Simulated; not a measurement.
# Ni2SnMn, PBE: a self-consistent calculation at fixed positions

Program: an electronic-structure code (development build), plane waves with its own PAW datasets. The cell is disordered. It was generated, and needn't be a real material.

## Input

Lengths are in Å, energies in eV and positions fractional. Keys for the starting density, mixing and convergence are left out.

```yaml
crystal:
  lattice:
    - [3.764328, -0.511155, 0.253087]
    - [0.470435, 4.168396, 0.643205]
    - [-0.494937, -0.036006, 3.586845]
  atoms:
    - { symbol: Ni, position: [0.836867, 0.876522, 0.03656] }
    - { symbol: Ni, position: [0.771889, 0.400401, 0.716626] }
    - { symbol: Sn, position: [0.340334, 0.507217, 0.166036] }
    - { symbol: Mn, position: [0.269963, 0.965061, 0.554739] }
kpoints:
  mp_grid: { grid: [5, 4, 5], shift: [0.0, 0.5, 0.0] }
magnetization:
  spin_polarized: false
scf:
  occupations: { method: fermi_dirac }
  lower_state_search: "off"
hamiltonian:
  pseudopotentials: { kind: paw }
  xc: pbe
basis:
  ecutwfc: 420
```

## Result

- Free energy: -21600.6597 eV per cell, -5400.1649 eV per atom (its zero depends on the PAW datasets)
- Energy extrapolated to zero smearing: -21600.5388 eV per cell
- Valence electrons: 65
- k-points at the start of the run: 50
- Spin: not polarised

Electrons near each atom are the smooth valence density's integral over a sphere (radii in Å: Ni 1.38, Sn 1.40, Mn 1.40). The spheres may overlap, only waves up to 11 Å⁻¹ are summed, and the values aren't ionic charges.

| Atom | Electrons |
|---|---|
| Ni 1 | 17.85 |
| Ni 2 | 17.75 |
| Sn 3 | 12.66 |
| Mn 4 | 14.52 |

Long-wave Fourier components of the smooth valence density, as its integral over the cell times exp(-iG·r), in electrons:

| h k l | d, Å | Re | Im |
|---|---|---|---|
| 0 1 0 | 4.210 | 0.19 | 4.91 |
| 1 0 0 | 3.799 | 3.12 | 7.80 |
| 0 0 1 | 3.584 | 5.14 | 6.81 |
| 0 1 1 | 2.915 | 7.57 | 6.28 |
| 1 -1 0 | 2.826 | 4.16 | -9.06 |
| 1 1 0 | 2.815 | 8.57 | -2.43 |
| 1 0 -1 | 2.699 | 17.5 | 10.8 |
| 0 1 -1 | 2.575 | -10.1 | 11.2 |
| 1 0 1 | 2.524 | -6.43 | 16.4 |
| 1 -1 -1 | 2.379 | 0.65 | 29.7 |
| 1 1 1 | 2.251 | 16.9 | 26.4 |
| 1 1 -1 | 2.179 | -21.6 | 19.5 |
| 0 2 0 | 2.105 | 16.2 | 24.1 |
| 1 -1 1 | 2.088 | 30.5 | 0.54 |

This state isn't known to be the ground state.
